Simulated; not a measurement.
# Dy2C4Ni2, r2SCAN: a self-consistent calculation at fixed positions

Program: an electronic-structure code (development build), plane waves with its own PAW datasets. The cell is strained, with displaced atoms. It was generated, and needn't be a real material.

## Input

Lengths are in Å, energies in eV and positions fractional. Keys for the starting density, mixing and convergence are left out.

```yaml
crystal:
  lattice:
    - [-6.946623, 0.134421, 0.034376]
    - [0.027919, -2.267813, 2.975074]
    - [-0.05704, 2.241734, 2.955616]
  atoms:
    - { symbol: Dy, position: [0.003072, 0.00301, 0.999702] }
    - { symbol: Dy, position: [0.500071, 0.006173, 0.992679] }
    - { symbol: C, position: [0.255785, 0.135994, 0.455458] }
    - { symbol: C, position: [0.752045, 0.140691, 0.446047] }
    - { symbol: C, position: [0.256351, 0.457459, 0.135141] }
    - { symbol: C, position: [0.744036, 0.453409, 0.142119] }
    - { symbol: Ni, position: [0.259506, 0.627043, 0.622831] }
    - { symbol: Ni, position: [0.753965, 0.613308, 0.629953] }
kpoints:
  mp_grid: { grid: [3, 5, 5], shift: [0.5, 0.0, 0.0] }
magnetization:
  spin_polarized: false
scf:
  occupations: { method: fermi_dirac }
  lower_state_search: standard
hamiltonian:
  pseudopotentials: { kind: paw }
  xc: r2scan
basis:
  ecutwfc: 500
```

## Result

- Free energy: -33926.6953 eV per cell, -4240.8369 eV per atom (its zero depends on the PAW datasets)
- Energy extrapolated to zero smearing: -33926.3957 eV per cell
- Valence electrons: 92
- k-points at the start of the run: 38
- Spin: not polarised

Electrons near each atom are the smooth valence density's integral over a sphere (radii in Å: Dy 1.40, C 1.06, Ni 1.38). The spheres may overlap, only waves up to 11 Å⁻¹ are summed, and the values aren't ionic charges.

| Atom | Electrons |
|---|---|
| Dy 1 | 17.96 |
| Dy 2 | 18.01 |
| C 3 | 4.19 |
| C 4 | 4.23 |
| C 5 | 4.19 |
| C 6 | 4.27 |
| Ni 7 | 18.66 |
| Ni 8 | 18.59 |

Long-wave Fourier components of the smooth valence density, as its integral over the cell times exp(-iG·r), in electrons:

| h k l | d, Å | Re | Im |
|---|---|---|---|
| 1 0 0 | 6.943 | -0.97 | -0.32 |
| 0 1 0 | 3.604 | 5.27 | 13.7 |
| 0 0 1 | 3.573 | 6.03 | 15.8 |
| 2 0 0 | 3.471 | -11.8 | 2.19 |
| 1 -1 0 | 3.231 | -0.51 | -1.13 |
| 1 0 1 | 3.225 | 0.04 | -0.61 |
| 1 1 0 | 3.167 | 1.45 | -1.15 |
| 1 0 -1 | 3.131 | 0.53 | 0.88 |
| 0 1 1 | 2.965 | 17.7 | -22.3 |
| 1 1 1 | 2.737 | 0.23 | 0.35 |
| 1 -1 -1 | 2.717 | 0.17 | 0.26 |
| 2 0 1 | 2.536 | 39.1 | -15.2 |
| 2 -1 0 | 2.531 | 42.5 | 11.8 |
| 2 1 0 | 2.470 | 39.1 | -15.3 |

This state isn't known to be the ground state.
